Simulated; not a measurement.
# F5SNaMnCs2, PBE: a self-consistent calculation at fixed positions

Program: an electronic-structure code (development build), plane waves with its own PAW datasets. The cell is a crystal's, with a point defect. It was generated, and needn't be a real material.

## Input

Lengths are in Å, energies in eV and positions fractional. Keys for the starting density, mixing and convergence are left out.

```yaml
crystal:
  lattice:
    - [-0.023421, 4.579862, 4.577688]
    - [4.569015, -0.000154, 4.55442]
    - [4.58196, 4.56954, -0.013098]
  atoms:
    - { symbol: F, position: [0.784807, 0.185339, 0.220283] }
    - { symbol: S, position: [0.217345, 0.789553, 0.227935] }
    - { symbol: F, position: [0.206735, 0.778662, 0.801131] }
    - { symbol: F, position: [0.795672, 0.247156, 0.76574] }
    - { symbol: F, position: [0.224565, 0.201484, 0.805238] }
    - { symbol: F, position: [0.78188, 0.776163, 0.219671] }
    - { symbol: Na, position: [0.490034, 0.501121, 0.489331] }
    - { symbol: Mn, position: [0.025946, 0.995012, 0.988546] }
    - { symbol: Cs, position: [0.280157, 0.247092, 0.25618] }
    - { symbol: Cs, position: [0.777265, 0.746995, 0.725922] }
kpoints:
  mp_grid: { grid: [4, 4, 4], shift: [0.0, 0.0, 0.5] }
magnetization:
  spin_polarized: false
scf:
  occupations: { method: fermi_dirac }
  lower_state_search: "off"
hamiltonian:
  pseudopotentials: { kind: paw }
  xc: pbe
basis:
  ecutwfc: 420
```

## Result

- Free energy: -21677.3950 eV per cell, -2167.7395 eV per atom (its zero depends on the PAW datasets)
- Energy extrapolated to zero smearing: -21677.2216 eV per cell
- Valence electrons: 83
- k-points at the start of the run: 32
- Spin: not polarised

Electrons near each atom are the smooth valence density's integral over a sphere (radii in Å: F 0.96, S 1.32, Na 1.40, Mn 1.40, Cs 1.40). The spheres may overlap, only waves up to 11 Å⁻¹ are summed, and the values aren't ionic charges.

| Atom | Electrons |
|---|---|
| F 1 | 6.68 |
| S 2 | 5.57 |
| F 3 | 6.70 |
| F 4 | 6.66 |
| F 5 | 6.70 |
| F 6 | 6.65 |
| Na 7 | 8.25 |
| Mn 8 | 15.48 |
| Cs 9 | 6.70 |
| Cs 10 | 6.71 |

Long-wave Fourier components of the smooth valence density, as its integral over the cell times exp(-iG·r), in electrons:

| h k l | d, Å | Re | Im |
|---|---|---|---|
| 1 0 0 | 5.308 | 13.2 | -0.71 |
| 0 0 1 | 5.292 | 12.0 | 1.63 |
| 0 1 0 | 5.272 | 13.1 | -0.88 |
| 1 1 1 | 5.272 | 15.0 | -0.12 |
| 0 1 1 | 4.587 | 21.7 | -0.67 |
| 1 0 1 | 4.575 | 24.5 | 0.36 |
| 1 1 0 | 4.572 | 20.5 | -0.17 |
| 1 0 -1 | 3.251 | 12.3 | -6.56 |
| 1 -1 0 | 3.243 | 17.4 | -2.79 |
| 2 1 1 | 3.238 | 16.7 | 1.15 |
| 1 1 2 | 3.236 | 17.6 | 1.62 |
| 0 1 -1 | 3.231 | 17.1 | -0.09 |
| 1 2 1 | 3.226 | 12.7 | -4.72 |
| 1 -1 -1 | 2.773 | -0.93 | 0.57 |

This state isn't known to be the ground state.
